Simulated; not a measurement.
# Yb4In2Ge4, r2SCAN: a self-consistent calculation at fixed positions

Program: an electronic-structure code (development build), plane waves with its own PAW datasets. The cell is a known structure type with other elements put in, at an estimated volume. It was generated, and needn't be a real material.

## Input

Lengths are in Å, energies in eV and positions fractional. Keys for the starting density, mixing and convergence are left out.

```yaml
crystal:
  lattice:
    - [7.077374, 0.0, 0.0]
    - [0.0, 7.077374, 0.0]
    - [0.0, 0.0, 4.057596]
  atoms:
    - { symbol: Yb, position: [0.17773, 0.67773, 0.5] }
    - { symbol: Yb, position: [0.32227, 0.17773, 0.5] }
    - { symbol: Yb, position: [0.82227, 0.32227, 0.5] }
    - { symbol: Yb, position: [0.67773, 0.82227, 0.5] }
    - { symbol: In, position: [0.0, 0.0, 0.0] }
    - { symbol: In, position: [0.5, 0.5, 0.0] }
    - { symbol: Ge, position: [0.37749, 0.87749, 0.0] }
    - { symbol: Ge, position: [0.12251, 0.37749, 0.0] }
    - { symbol: Ge, position: [0.62251, 0.12251, 0.0] }
    - { symbol: Ge, position: [0.87749, 0.62251, 0.0] }
kpoints:
  mp_grid: { grid: [3, 3, 5], shift: [0.0, 0.0, 0.0] }
magnetization:
  spin_polarized: false
scf:
  occupations: { method: cold, width: 0.063 }
  lower_state_search: standard
hamiltonian:
  pseudopotentials: { kind: paw }
  xc: r2scan
basis:
  ecutwfc: 500
```

## Result

- Free energy: -83665.1669 eV per cell, -8366.5167 eV per atom (its zero depends on the PAW datasets)
- Energy extrapolated to zero smearing: -83665.1644 eV per cell
- Valence electrons: 178
- k-points at the start of the run: 9
- Spin: not polarised

Electrons near each atom are the smooth valence density's integral over a sphere (radii in Å: Yb 1.40, In 1.40, Ge 1.40). The spheres may overlap, only waves up to 11 Å⁻¹ are summed, and the values aren't ionic charges.

| Atom | Electrons |
|---|---|
| Yb 1 | 22.14 |
| Yb 2 | 22.14 |
| Yb 3 | 22.14 |
| Yb 4 | 22.14 |
| In 5 | 11.58 |
| In 6 | 11.58 |
| Ge 7 | 13.21 |
| Ge 8 | 13.21 |
| Ge 9 | 13.21 |
| Ge 10 | 13.21 |

Long-wave Fourier components of the smooth valence density, as its integral over the cell times exp(-iG·r), in electrons:

| h k l | d, Å | Re | Im |
|---|---|---|---|
| 1 1 0 | 5.005 | -19.8 | 0.00 |
| 1 -1 0 | 5.005 | -19.8 | 0.00 |
| 0 0 1 | 4.058 | -12.7 | 0.00 |
| 0 2 0 | 3.539 | -25.6 | 0.00 |
| 2 0 0 | 3.539 | -25.6 | 0.00 |
| 1 2 0 | 3.165 | -19.9 | 0.00 |
| 1 -2 0 | 3.165 | 19.9 | 0.00 |
| 2 1 0 | 3.165 | 19.9 | 0.00 |
| 2 -1 0 | 3.165 | -19.9 | 0.00 |
| 1 1 1 | 3.152 | 8.19 | 0.00 |
| 1 1 -1 | 3.152 | 8.19 | 0.00 |
| 1 -1 1 | 3.152 | 8.19 | 0.00 |
| 1 -1 -1 | 3.152 | 8.19 | 0.00 |
| 0 2 1 | 2.667 | 52.1 | 0.00 |

This state isn't known to be the ground state.
